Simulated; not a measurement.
# CuLaS2, a composed functional with spin-orbit coupling: a self-consistent calculation at fixed positions

Program: an electronic-structure code (development build), plane waves with its own PAW datasets. The cell is a known structure type with other elements put in, at an estimated volume. It was generated, and needn't be a real material.

## Input

Lengths are in Å, energies in eV and positions fractional. Keys for the starting density, mixing and convergence are left out.

```yaml
crystal:
  lattice:
    - [2.026921, 3.510728, 0.0]
    - [-2.026921, 3.510728, 0.0]
    - [0.0, -2.340485, 6.354369]
  atoms:
    - { symbol: Cu, position: [0.0, 0.0, 0.0], spin: 1, spin_axis: [0.0, -0.34563, 0.93837] }
    - { symbol: La, position: [0.5, 0.5, 0.5] }
    - { symbol: S, position: [0.108, 0.108, 0.324] }
    - { symbol: S, position: [0.892, 0.892, 0.676] }
kpoints:
  mp_grid: { grid: [3, 3, 2], shift: [0, 0, 0] }
magnetization:
  noncollinear: true
  spin_orbit: true
scf:
  occupations: { method: fermi_dirac }
hamiltonian:
  pseudopotentials: { kind: paw_fr }
  xc:
    exchange: pbe
    correlation: pbe
    exx: { coeff: 0.292, omega: 0.31 }
basis:
  ecutwfc: 420
```

## Result

The hybrid ran on the mesh above. Its free energy and density were then corrected to a 5×5×3 mesh, by adding the change that a PBE run showed between the two meshes.

- Free energy: -14685.6252 eV per cell, -3671.4063 eV per atom (its zero depends on the PAW datasets)
- Valence electrons: 42
- k-points at the start of the run: 8
- Spin: spinor wavefunctions, with every site's spin moment under 0.01 μB

Electrons near each atom are the smooth valence density's integral over a sphere (radii in Å: Cu 1.40, La 1.40, S 1.32). The spheres may overlap, only waves up to 11 Å⁻¹ are summed, and the values aren't ionic charges.

| Atom | Electrons |
|---|---|
| Cu 1 | 18.87 |
| La 2 | 8.52 |
| S 3 | 5.83 |
| S 4 | 5.83 |

Long-wave Fourier components of the smooth valence density, as its integral over the cell times exp(-iG·r), in electrons:

| h k l | d, Å | Re | Im |
|---|---|---|---|
| 0 0 1 | 6.354 | 4.69 | 0.00 |
| 0 1 0 | 3.453 | 15.7 | 0.00 |
| 1 0 0 | 3.453 | 15.7 | 0.00 |
| 1 1 -1 | 3.453 | 15.7 | 0.00 |
| 0 1 -1 | 3.294 | 21.1 | 0.00 |
| 1 0 -1 | 3.294 | 21.1 | 0.00 |
| 1 1 0 | 3.294 | 21.2 | 0.00 |
| 0 0 2 | 3.177 | 15.9 | 0.00 |
| 0 1 1 | 2.827 | 13.5 | 0.00 |
| 1 0 1 | 2.827 | 13.5 | 0.00 |
| 1 1 -2 | 2.827 | 13.5 | 0.00 |
| 0 1 -2 | 2.583 | 6.58 | 0.00 |
| 1 0 -2 | 2.583 | 6.58 | 0.00 |
| 1 1 1 | 2.583 | 6.58 | 0.00 |

This state isn't known to be the ground state.
